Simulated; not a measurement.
# NaScO2BeTe, r2SCAN: a self-consistent calculation at fixed positions

Program: an electronic-structure code (development build), plane waves with its own PAW datasets. The cell is a stack of two films. It was generated, and needn't be a real material.

## Input

Lengths are in Å, energies in eV and positions fractional. Keys for the starting density, mixing and convergence are left out.

```yaml
crystal:
  lattice:
    - [3.504375, 0.000441, 0.000413]
    - [-1.751806, 3.033621, -0.000889]
    - [0.000997, -0.001903, 8.455152]
  atoms:
    - { symbol: Na, position: [0.53918, 0.731908, 0.426075] }
    - { symbol: Sc, position: [0.263907, 0.088006, 0.177013] }
    - { symbol: O, position: [0.515738, 0.674374, 0.056658] }
    - { symbol: O, position: [0.948557, 0.402011, 0.313224] }
    - { symbol: Be, position: [0.372459, 0.826802, 0.708124] }
    - { symbol: Te, position: [0.986039, 0.209362, 0.82638] }
kpoints:
  mp_grid: { grid: [6, 6, 2], shift: [0.0, 0.0, 0.0] }
magnetization:
  spin_polarized: false
scf:
  occupations: { method: fermi_dirac }
  lower_state_search: "off"
hamiltonian:
  pseudopotentials: { kind: paw }
  xc: r2scan
basis:
  ecutwfc: 500
```

## Result

- Free energy: -11857.2588 eV per cell, -1976.2098 eV per atom (its zero depends on the PAW datasets)
- Energy extrapolated to zero smearing: -11857.2510 eV per cell
- Valence electrons: 50
- k-points at the start of the run: 40
- Spin: not polarised

Electrons near each atom are the smooth valence density's integral over a sphere (radii in Å: Na 1.40, Sc 1.40, O 0.95, Be 1.31, Te 1.40). The spheres may overlap, only waves up to 11 Å⁻¹ are summed, and the values aren't ionic charges.

| Atom | Electrons |
|---|---|
| Na 1 | 8.66 |
| Sc 2 | 9.57 |
| O 3 | 5.66 |
| O 4 | 5.69 |
| Be 5 | 2.35 |
| Te 6 | 14.42 |

Long-wave Fourier components of the smooth valence density, as its integral over the cell times exp(-iG·r), in electrons:

| h k l | d, Å | Re | Im |
|---|---|---|---|
| 0 0 1 | 8.455 | 6.44 | -5.39 |
| 0 0 2 | 4.228 | -8.00 | 9.30 |
| 1 0 0 | 3.035 | 1.89 | -2.25 |
| 1 -1 0 | 3.034 | 4.27 | 15.5 |
| 0 1 0 | 3.034 | 1.30 | -3.96 |
| 1 0 -1 | 2.857 | 7.37 | -12.5 |
| 1 0 1 | 2.857 | 0.24 | 4.75 |
| 1 -1 1 | 2.856 | -3.79 | -0.37 |
| 0 1 -1 | 2.856 | -2.97 | -8.64 |
| 1 -1 -1 | 2.856 | 11.4 | -1.40 |
| 0 1 1 | 2.855 | 9.90 | -4.47 |
| 0 0 3 | 2.818 | -9.34 | -9.17 |
| 1 -1 2 | 2.466 | -9.47 | 0.27 |
| 1 0 -2 | 2.466 | -6.40 | -3.90 |

This state isn't known to be the ground state.
